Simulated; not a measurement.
# In2Br6, r2SCAN: a self-consistent calculation at fixed positions

Program: an electronic-structure code (development build), plane waves with its own PAW datasets. The cell matches entry 1539511 of the Crystallography Open Database, at 1.030 times its volume per atom.

## Input

Lengths are in Å, energies in eV and positions fractional. Keys for the starting density, mixing and convergence are left out.

```yaml
crystal:
  lattice:
    - [6.7125, 0.0, 0.0]
    - [3.35625, -5.87874, 0.0]
    - [2.179997, 0.0, -6.334758]
  atoms:
    - { symbol: In, position: [0.1666, 0.6668, 0.0] }
    - { symbol: In, position: [0.8334, 0.3332, 0.0] }
    - { symbol: Br, position: [0.2309, 0.0, 0.7538] }
    - { symbol: Br, position: [0.7691, 0.0, 0.2462] }
    - { symbol: Br, position: [0.928, 0.6508, 0.7579] }
    - { symbol: Br, position: [0.4212, 0.6508, 0.2421] }
    - { symbol: Br, position: [0.072, 0.3492, 0.2421] }
    - { symbol: Br, position: [0.5788, 0.3492, 0.7579] }
kpoints:
  mp_grid: { grid: [3, 3, 3], shift: [0.0, 0.0, 0.5] }
magnetization:
  spin_polarized: false
scf:
  occupations: { method: fermi_dirac, width: 0.0133 }
  lower_state_search: "off"
hamiltonian:
  pseudopotentials: { kind: paw }
  xc: r2scan
basis:
  ecutwfc: 500
```

## Result

- Free energy: -27988.9461 eV per cell, -3498.6183 eV per atom (its zero depends on the PAW datasets)
- Energy extrapolated to zero smearing: -27988.9461 eV per cell
- Valence electrons: 68
- k-points at the start of the run: 10
- Spin: not polarised

Electrons near each atom are the smooth valence density's integral over a sphere (radii in Å: In 1.40, Br 1.40). The spheres may overlap, only waves up to 11 Å⁻¹ are summed, and the values aren't ionic charges.

| Atom | Electrons |
|---|---|
| In 1 | 11.31 |
| In 2 | 11.31 |
| Br 3 | 6.09 |
| Br 4 | 6.09 |
| Br 5 | 6.10 |
| Br 6 | 6.10 |
| Br 7 | 6.10 |
| Br 8 | 6.10 |

Long-wave Fourier components of the smooth valence density, as its integral over the cell times exp(-iG·r), in electrons:

| h k l | d, Å | Re | Im |
|---|---|---|---|
| 0 0 1 | 6.335 | 23.5 | 0.00 |
| 0 1 0 | 5.879 | -12.6 | 0.00 |
| 1 0 0 | 5.585 | 12.1 | 0.00 |
| 1 1 0 | 5.585 | 12.1 | 0.00 |
| 1 0 1 | 4.951 | 10.9 | 0.00 |
| 1 1 1 | 4.951 | 10.9 | 0.00 |
| 0 1 1 | 4.309 | -9.71 | 0.00 |
| 0 1 -1 | 4.309 | -9.71 | 0.00 |
| 1 0 -1 | 3.697 | 8.01 | 0.00 |
| 1 1 -1 | 3.697 | 8.01 | 0.00 |
| 1 -1 0 | 3.335 | -15.7 | 0.00 |
| 1 2 0 | 3.335 | -15.7 | 0.00 |
| 2 1 1 | 3.300 | 16.2 | 0.00 |
| 1 -1 1 | 3.184 | 3.11 | 0.00 |

This state isn't known to be the ground state.
